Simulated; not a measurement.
# K2Sn2As2, r2SCAN: a self-consistent calculation at fixed positions

Program: an electronic-structure code (development build), plane waves with its own PAW datasets. The cell is a slab in vacuum. It was generated, and needn't be a real material.

## Input

Lengths are in Å, energies in eV and positions fractional. Keys for the starting density, mixing and convergence are left out.

```yaml
crystal:
  lattice:
    - [6.824353, 0.0, 0.0]
    - [-3.372184, 12.51502, 0.0]
    - [0.0, 0.0, 18.77155594]
  atoms:
    - { symbol: K, position: [0.217305, 0.022589, 0.54718724] }
    - { symbol: K, position: [0.13051, 0.527731, 0.49539648] }
    - { symbol: Sn, position: [0.698033, 0.303935, 0.51805261] }
    - { symbol: Sn, position: [0.963044, 0.780744, 0.45281276] }
    - { symbol: As, position: [0.542831, 0.674228, 0.45886467] }
    - { symbol: As, position: [0.004767, 0.191719, 0.51947319] }
kpoints:
  mp_grid: { grid: [3, 2, 1], shift: [0.0, 0.0, 0.0] }
magnetization:
  spin_polarized: false
scf:
  occupations: { method: fermi_dirac }
  lower_state_search: "off"
hamiltonian:
  pseudopotentials: { kind: paw }
  xc: r2scan
efield:
  axis: 3
  dipole_correction: true
basis:
  ecutwfc: 500
```

## Result

- Free energy: -24887.1848 eV per cell, -4147.8641 eV per atom (its zero depends on the PAW datasets)
- Energy extrapolated to zero smearing: -24887.1750 eV per cell
- Valence electrons: 76
- k-points at the start of the run: 4
- Spin: not polarised

Electrons near each atom are the smooth valence density's integral over a sphere (radii in Å: K 1.40, Sn 1.40, As 1.40). The spheres may overlap, only waves up to 11 Å⁻¹ are summed, and the values aren't ionic charges.

| Atom | Electrons |
|---|---|
| K 1 | 7.81 |
| K 2 | 7.81 |
| Sn 3 | 11.99 |
| Sn 4 | 12.00 |
| As 5 | 13.70 |
| As 6 | 13.73 |

Long-wave Fourier components of the smooth valence density, as the integral over the cell of the density times exp(-iG·r), in electrons:

| h k l | d, Å | Re | Im |
|---|---|---|---|
| 0 0 1 | 18.772 | -73.1 | -2.25 |
| 0 1 0 | 12.515 | -3.37 | 0.07 |
| 0 1 1 | 10.413 | 14.2 | 4.33 |
| 0 1 -1 | 10.413 | -7.08 | -2.98 |
| 0 0 2 | 9.386 | 65.1 | 3.96 |
| 0 1 2 | 7.509 | -23.7 | -9.53 |
| 0 1 -2 | 7.509 | 15.7 | 4.07 |
| 1 0 0 | 6.589 | 15.1 | 5.05 |
| 1 -1 0 | 6.579 | 6.83 | 1.98 |
| 0 2 0 | 6.258 | -24.7 | -12.9 |
| 0 0 3 | 6.257 | -53.6 | -4.77 |
| 1 0 1 | 6.217 | -12.3 | -3.39 |
| 1 0 -1 | 6.217 | -17.1 | -6.45 |
| 1 -1 1 | 6.208 | -5.37 | -5.68 |

This state isn't known to be the ground state.
